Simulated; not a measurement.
# Sr2Au2Bi2, PBE: a self-consistent calculation at fixed positions

Program: an electronic-structure code (development build), plane waves with its own PAW datasets. The cell is strained, with displaced atoms. It was generated, and needn't be a real material.

## Input

Lengths are in Å, energies in eV and positions fractional. Keys for the starting density, mixing and convergence are left out.

```yaml
crystal:
  lattice:
    - [2.396538, 4.228958, -0.021271]
    - [-2.539437, 4.311461, -0.055676]
    - [0.06226, -0.080392, 8.977506]
  atoms:
    - { symbol: Sr, position: [0.349557, 0.331006, 0.246385] }
    - { symbol: Sr, position: [0.683353, 0.657528, 0.749582] }
    - { symbol: Au, position: [0.974984, 0.000626, 0.014693] }
    - { symbol: Au, position: [0.997951, 0.017558, 0.495482] }
    - { symbol: Bi, position: [0.352094, 0.329153, 0.759427] }
    - { symbol: Bi, position: [0.634083, 0.69249, 0.259535] }
kpoints:
  mp_grid: { grid: [4, 4, 2], shift: [0.5, 0.0, 0.0] }
magnetization:
  spin_polarized: false
scf:
  occupations: { method: fermi_dirac }
  lower_state_search: "off"
hamiltonian:
  pseudopotentials: { kind: paw }
  xc: pbe
basis:
  ecutwfc: 420
```

## Result

- Free energy: -58179.0334 eV per cell, -9696.5056 eV per atom (its zero depends on the PAW datasets)
- Energy extrapolated to zero smearing: -58178.9938 eV per cell
- Valence electrons: 88
- k-points at the start of the run: 16
- Spin: not polarised

Electrons near each atom are the smooth valence density's integral over a sphere (radii in Å: Sr 1.40, Au 1.40, Bi 1.40). The spheres may overlap, only waves up to 11 Å⁻¹ are summed, and the values aren't ionic charges.

| Atom | Electrons |
|---|---|
| Sr 1 | 8.23 |
| Sr 2 | 8.21 |
| Au 3 | 17.64 |
| Au 4 | 17.63 |
| Bi 5 | 13.00 |
| Bi 6 | 12.99 |

Long-wave Fourier components of the smooth valence density, as the integral over the cell of the density times exp(-iG·r), in electrons:

| h k l | d, Å | Re | Im |
|---|---|---|---|
| 0 0 1 | 8.976 | 0.10 | -2.15 |
| 0 0 2 | 4.488 | -5.27 | 0.35 |
| 0 1 0 | 4.334 | 14.2 | -1.38 |
| 1 1 0 | 4.268 | 14.0 | 1.49 |
| 1 0 0 | 4.211 | 9.69 | 2.57 |
| 0 1 -1 | 3.935 | -8.02 | 3.64 |
| 1 1 -1 | 3.881 | 7.16 | 6.69 |
| 0 1 1 | 3.872 | 7.75 | -3.01 |
| 1 1 1 | 3.828 | -7.45 | 2.75 |
| 1 0 1 | 3.817 | 5.11 | 1.04 |
| 1 0 -1 | 3.808 | -5.60 | 0.93 |
| 0 1 -2 | 3.151 | 36.2 | 0.56 |
| 1 1 -2 | 3.120 | 35.1 | 2.45 |
| 0 1 2 | 3.086 | 35.2 | -3.85 |

This state isn't known to be the ground state.
